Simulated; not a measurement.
# Ba2CoMoO6, PBE: a self-consistent calculation at fixed positions

Program: an electronic-structure code (development build), plane waves with its own PAW datasets. The cell is a known structure type with other elements put in, then strained and with its atoms displaced. It was generated, and needn't be a real material.

## Input

Lengths are in Å, energies in eV and positions fractional. Keys for the starting density, mixing and convergence are left out.

```yaml
crystal:
  lattice:
    - [-0.055271, 4.140744, 4.097669]
    - [3.984724, -0.03721, 4.079608]
    - [3.971659, 4.109618, -0.024145]
  atoms:
    - { symbol: Ba, position: [0.254024, 0.253714, 0.237315] }
    - { symbol: Ba, position: [0.751688, 0.743284, 0.754308] }
    - { symbol: Co, position: [0.505219, 0.483654, 0.50448] }
    - { symbol: Mo, position: [0.998234, 0.010978, 0.997517] }
    - { symbol: O, position: [0.740574, 0.252346, 0.246971] }
    - { symbol: O, position: [0.244736, 0.752592, 0.248926] }
    - { symbol: O, position: [0.251462, 0.760322, 0.748919] }
    - { symbol: O, position: [0.752792, 0.242697, 0.757075] }
    - { symbol: O, position: [0.23854, 0.24648, 0.758576] }
    - { symbol: O, position: [0.760489, 0.748586, 0.235987] }
kpoints:
  mp_grid: { grid: [4, 4, 4], shift: [0.0, 0.0, 0.5] }
magnetization:
  spin_polarized: false
scf:
  occupations: { method: fermi_dirac }
  lower_state_search: "off"
hamiltonian:
  pseudopotentials: { kind: paw }
  xc: pbe
basis:
  ecutwfc: 420
```

## Result

- Free energy: -25392.2108 eV per cell, -2539.2211 eV per atom (its zero depends on the PAW datasets)
- Energy extrapolated to zero smearing: -25392.1500 eV per cell
- Valence electrons: 87
- k-points at the start of the run: 32
- Spin: not polarised

Electrons near each atom are the smooth valence density's integral over a sphere (radii in Å: Ba 1.40, Co 1.39, Mo 1.40, O 0.95). The spheres may overlap, only waves up to 11 Å⁻¹ are summed, and the values aren't ionic charges.

| Atom | Electrons |
|---|---|
| Ba 1 | 7.39 |
| Ba 2 | 7.39 |
| Co 3 | 16.69 |
| Mo 4 | 13.11 |
| O 5 | 5.68 |
| O 6 | 5.62 |
| O 7 | 5.64 |
| O 8 | 5.65 |
| O 9 | 5.67 |
| O 10 | 5.62 |

Long-wave Fourier components of the smooth valence density, as its integral over the cell times exp(-iG·r), in electrons:

| h k l | d, Å | Re | Im |
|---|---|---|---|
| 1 0 0 | 4.754 | -3.66 | 0.59 |
| 0 1 0 | 4.726 | -3.91 | -2.16 |
| 0 0 1 | 4.706 | -2.47 | 0.58 |
| 1 1 1 | 4.668 | -3.45 | -1.01 |
| 1 0 1 | 4.143 | 23.3 | 0.03 |
| 1 1 0 | 4.101 | 23.3 | 0.41 |
| 0 1 1 | 4.005 | 23.3 | 0.73 |
| 0 1 -1 | 2.917 | 17.1 | 0.13 |
| 2 1 1 | 2.912 | 17.2 | -0.36 |
| 1 -1 0 | 2.904 | 17.0 | -1.88 |
| 1 0 -1 | 2.880 | 17.1 | -0.12 |
| 1 1 2 | 2.856 | 16.8 | 0.75 |
| 1 2 1 | 2.850 | 16.7 | 1.21 |
| 2 0 1 | 2.501 | -5.99 | 1.27 |

This state isn't known to be the ground state.
